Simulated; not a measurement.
# O8Lu2V2, PBE: a self-consistent calculation at fixed positions

Program: an electronic-structure code (development build), plane waves with its own PAW datasets. The cell is strained, with displaced atoms. It was generated, and needn't be a real material.

## Input

Lengths are in Å, energies in eV and positions fractional. Keys for the starting density, mixing and convergence are left out.

```yaml
crystal:
  lattice:
    - [-3.52078466, 3.51909497, 3.11596833]
    - [3.497903, -3.42926998, 2.98833123]
    - [3.61360609, 3.52209141, -3.01424407]
  atoms:
    - { symbol: O, position: [0.54087167, 0.33898977, 0.19448458], spin: 0.0 }
    - { symbol: O, position: [0.09654721, 0.40656495, 0.30450766], spin: 0.0 }
    - { symbol: O, position: [0.13911256, 0.33238961, 0.80124135], spin: 0.0 }
    - { symbol: O, position: [0.10127477, 0.78981505, 0.6880888], spin: 0.0 }
    - { symbol: O, position: [0.2289028, 0.91027714, 0.33077063], spin: 0.0 }
    - { symbol: O, position: [0.65580437, 0.4550383, 0.8073307], spin: 0.0 }
    - { symbol: O, position: [0.57317804, 0.89423402, 0.6924708], spin: 0.0 }
    - { symbol: O, position: [0.6506149, 0.84109715, 0.18604961], spin: 0.0 }
    - { symbol: Lu, position: [0.00472236, 0.00156587, 0.99846851], spin: 0.0 }
    - { symbol: Lu, position: [0.7462074, 0.24101657, 0.48824164], spin: 0.0 }
    - { symbol: V, position: [0.50407171, 0.5190925, 0.99701131], spin: 2.0 }
    - { symbol: V, position: [0.24914692, 0.75186532, 0.49337206], spin: 2.0 }
kpoints:
  mp_grid: { grid: [4, 4, 4], shift: [0.0, 0.0, 0.0] }
magnetization:
  spin_polarized: true
scf:
  occupations: { method: tetrahedron }
hamiltonian:
  pseudopotentials: { kind: paw }
  xc: pbe
basis:
  ecutwfc: 420
```

## Result

- Free energy: -39841.9658 eV per cell, -3320.1638 eV per atom (its zero depends on the PAW datasets)
- Valence electrons: 124
- k-points at the start of the run: 36
- Spin: collinear, with every site's spin moment under 0.01 μB

Electrons near each atom are the smooth valence density's integral over a sphere (radii in Å: O 0.95, Lu 1.40, V 1.40). The spheres may overlap, only waves up to 11 Å⁻¹ are summed, and the values aren't ionic charges.

| Atom | Electrons |
|---|---|
| O 1 | 5.73 |
| O 2 | 5.82 |
| O 3 | 5.75 |
| O 4 | 5.81 |
| O 5 | 6.04 |
| O 6 | 5.75 |
| O 7 | 5.86 |
| O 8 | 5.93 |
| Lu 9 | 22.81 |
| Lu 10 | 22.93 |
| V 11 | 15.44 |
| V 12 | 16.93 |

Long-wave Fourier components of the smooth valence density, as its integral over the cell times exp(-iG·r), in electrons:

| h k l | d, Å | Re | Im |
|---|---|---|---|
| 0 0 1 | 5.069 | -0.84 | -1.14 |
| 1 -1 0 | 4.937 | -1.63 | 0.82 |
| 1 0 0 | 4.679 | 6.70 | 6.81 |
| 1 0 -1 | 4.649 | 6.73 | -7.21 |
| 0 1 0 | 4.612 | 9.48 | -7.16 |
| 0 1 -1 | 4.545 | 7.63 | 7.76 |
| 1 -1 -1 | 3.555 | 60.4 | -1.11 |
| 1 -1 1 | 3.518 | 60.7 | 2.69 |
| 1 1 -1 | 3.051 | -2.10 | -2.22 |
| 1 0 1 | 2.852 | 4.78 | -1.32 |
| 0 1 1 | 2.846 | 0.58 | 3.56 |
| 1 0 -2 | 2.832 | 4.54 | 2.14 |
| 2 -1 -1 | 2.815 | 3.79 | 0.77 |
| 2 -1 0 | 2.812 | 3.88 | -3.05 |

This state isn't known to be the ground state.
